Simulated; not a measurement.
# Ga4Sr4Ca4, a composed functional: a self-consistent calculation at fixed positions

Program: an electronic-structure code (development build), plane waves with its own PAW datasets. The cell is a known structure type with other elements put in, then strained and with its atoms displaced. It was generated, and needn't be a real material.

## Input

Lengths are in Å, energies in eV and positions fractional. Keys for the starting density, mixing and convergence are left out.

```yaml
crystal:
  lattice:
    - [8.266533, 0.005601, 0.005126]
    - [0.003415, 5.033585, 0.004202]
    - [0.005798, 0.007793, 9.331329]
  atoms:
    - { symbol: Ga, position: [0.270256, 0.244733, 0.41868] }
    - { symbol: Ga, position: [0.214312, 0.737675, 0.908636] }
    - { symbol: Ga, position: [0.751861, 0.281645, 0.117712] }
    - { symbol: Ga, position: [0.743804, 0.797854, 0.602507] }
    - { symbol: Sr, position: [0.024076, 0.232859, 0.691441] }
    - { symbol: Sr, position: [0.469409, 0.782921, 0.176529] }
    - { symbol: Sr, position: [0.504182, 0.261373, 0.818506] }
    - { symbol: Sr, position: [0.965103, 0.751162, 0.340927] }
    - { symbol: Ca, position: [0.155413, 0.244341, 0.086668] }
    - { symbol: Ca, position: [0.375495, 0.794703, 0.576925] }
    - { symbol: Ca, position: [0.681088, 0.228066, 0.452028] }
    - { symbol: Ca, position: [0.875053, 0.732022, 0.908183] }
kpoints:
  mp_grid: { grid: [2, 4, 2], shift: [0.0, 0.0, 0.5] }
magnetization:
  spin_polarized: false
scf:
  occupations: { method: fermi_dirac, width: 0.0166 }
  lower_state_search: "off"
hamiltonian:
  pseudopotentials: { kind: paw }
  xc: { exchange: rpbe, correlation: none }
basis:
  ecutwfc: 420
```

## Result

- Free energy: -36187.1954 eV per cell, -3015.5996 eV per atom (its zero depends on the PAW datasets)
- Energy extrapolated to zero smearing: -36187.1885 eV per cell
- Valence electrons: 132
- k-points at the start of the run: 8
- Spin: not polarised

Electrons near each atom are the smooth valence density's integral over a sphere (radii in Å: Ga 1.40, Sr 1.40, Ca 1.40). The spheres may overlap, only waves up to 11 Å⁻¹ are summed, and the values aren't ionic charges.

| Atom | Electrons |
|---|---|
| Ga 1 | 11.90 |
| Ga 2 | 11.99 |
| Ga 3 | 11.83 |
| Ga 4 | 12.06 |
| Sr 5 | 8.04 |
| Sr 6 | 8.00 |
| Sr 7 | 8.00 |
| Sr 8 | 8.03 |
| Ca 9 | 8.44 |
| Ca 10 | 8.46 |
| Ca 11 | 8.53 |
| Ca 12 | 8.45 |

Long-wave Fourier components of the smooth valence density, as its integral over the cell times exp(-iG·r), in electrons:

| h k l | d, Å | Re | Im |
|---|---|---|---|
| 0 0 1 | 9.331 | -2.88 | 2.53 |
| 1 0 0 | 8.267 | 1.96 | 0.28 |
| 1 0 1 | 6.191 | 8.41 | -2.87 |
| 1 0 -1 | 6.184 | 7.22 | -5.79 |
| 0 1 0 | 5.034 | 5.05 | -0.62 |
| 0 0 2 | 4.666 | 14.8 | -2.45 |
| 0 1 1 | 4.433 | -22.7 | 3.69 |
| 0 1 -1 | 4.427 | 6.03 | 0.07 |
| 1 1 0 | 4.302 | -3.35 | 2.49 |
| 1 -1 0 | 4.297 | -2.15 | -2.66 |
| 2 0 0 | 4.133 | -24.7 | 2.35 |
| 1 0 2 | 4.065 | 18.4 | 2.93 |
| 1 0 -2 | 4.061 | -19.6 | -9.56 |
| 1 1 1 | 3.910 | 11.5 | -2.62 |

This state isn't known to be the ground state.
